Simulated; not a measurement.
# Bi2Ba2S8B2, r2SCAN: a self-consistent calculation at fixed positions

Program: an electronic-structure code (development build), plane waves with its own PAW datasets. The cell is strained, with displaced atoms. It was generated, and needn't be a real material.

## Input

Lengths are in Å, energies in eV and positions fractional. Keys for the starting density, mixing and convergence are left out.

```yaml
crystal:
  lattice:
    - [0.008437, 6.338408, -0.000312]
    - [7.670821, -3.15908, 0.067971]
    - [1.490117, 0.002424, -7.509887]
  atoms:
    - { symbol: Bi, position: [0.450826, 0.900525, 0.265436] }
    - { symbol: Bi, position: [0.551994, 0.089544, 0.739798] }
    - { symbol: Ba, position: [0.813684, 0.622609, 0.709704] }
    - { symbol: Ba, position: [0.165848, 0.361426, 0.284767] }
    - { symbol: S, position: [0.353632, 0.694142, 0.539228] }
    - { symbol: S, position: [0.659204, 0.32108, 0.464121] }
    - { symbol: S, position: [0.939917, 0.926159, 0.288036] }
    - { symbol: S, position: [0.015889, 0.066254, 0.681176] }
    - { symbol: S, position: [0.625212, 0.722433, 0.072804] }
    - { symbol: S, position: [0.890804, 0.290573, 0.919331] }
    - { symbol: S, position: [0.389177, 0.27839, 0.933659] }
    - { symbol: S, position: [0.105467, 0.726338, 0.060155] }
    - { symbol: B, position: [0.906146, 0.808983, 0.12946] }
    - { symbol: B, position: [0.100851, 0.191226, 0.840503] }
kpoints:
  mp_grid: { grid: [3, 3, 3], shift: [0.5, 0.5, 0.0] }
magnetization:
  spin_polarized: false
scf:
  occupations: { method: methfessel_paxton, width: 0.0172 }
  lower_state_search: "off"
hamiltonian:
  pseudopotentials: { kind: paw }
  xc: r2scan
basis:
  ecutwfc: 500
```

## Result

- Free energy: -44324.9520 eV per cell, -3166.0680 eV per atom (its zero depends on the PAW datasets)
- Energy extrapolated to zero smearing: -44324.9520 eV per cell
- Valence electrons: 104
- k-points at the start of the run: 14
- Spin: not polarised

Electrons near each atom are the smooth valence density's integral over a sphere (radii in Å: Bi 1.40, Ba 1.40, S 1.32, B 1.15). The spheres may overlap, only waves up to 11 Å⁻¹ are summed, and the values aren't ionic charges.

| Atom | Electrons |
|---|---|
| Bi 1 | 12.72 |
| Bi 2 | 12.65 |
| Ba 3 | 7.30 |
| Ba 4 | 7.28 |
| S 5 | 5.34 |
| S 6 | 5.29 |
| S 7 | 5.68 |
| S 8 | 5.61 |
| S 9 | 5.60 |
| S 10 | 5.42 |
| S 11 | 5.44 |
| S 12 | 5.55 |
| B 13 | 3.81 |
| B 14 | 3.24 |

Long-wave Fourier components of the smooth valence density, as the integral over the cell of the density times exp(-iG·r), in electrons:

| h k l | d, Å | Re | Im |
|---|---|---|---|
| 0 1 0 | 7.542 | 14.2 | 0.69 |
| 0 0 1 | 7.523 | 2.61 | 0.44 |
| 0 1 1 | 5.903 | 16.2 | 0.02 |
| 1 0 0 | 5.849 | -8.78 | 2.54 |
| 1 -1 0 | 5.838 | -10.1 | 1.10 |
| 0 1 -1 | 4.891 | -16.7 | 0.81 |
| 1 0 1 | 4.788 | -6.73 | -0.58 |
| 1 -1 -1 | 4.782 | -6.88 | -0.26 |
| 1 0 -1 | 4.464 | 15.9 | -0.04 |
| 1 -1 1 | 4.460 | 15.8 | -2.59 |
| 1 1 0 | 3.944 | -9.94 | -1.04 |
| 1 -2 0 | 3.934 | -9.30 | 1.61 |
| 0 2 0 | 3.771 | -9.94 | 1.86 |
| 0 0 2 | 3.761 | -18.2 | -0.71 |

This state isn't known to be the ground state.
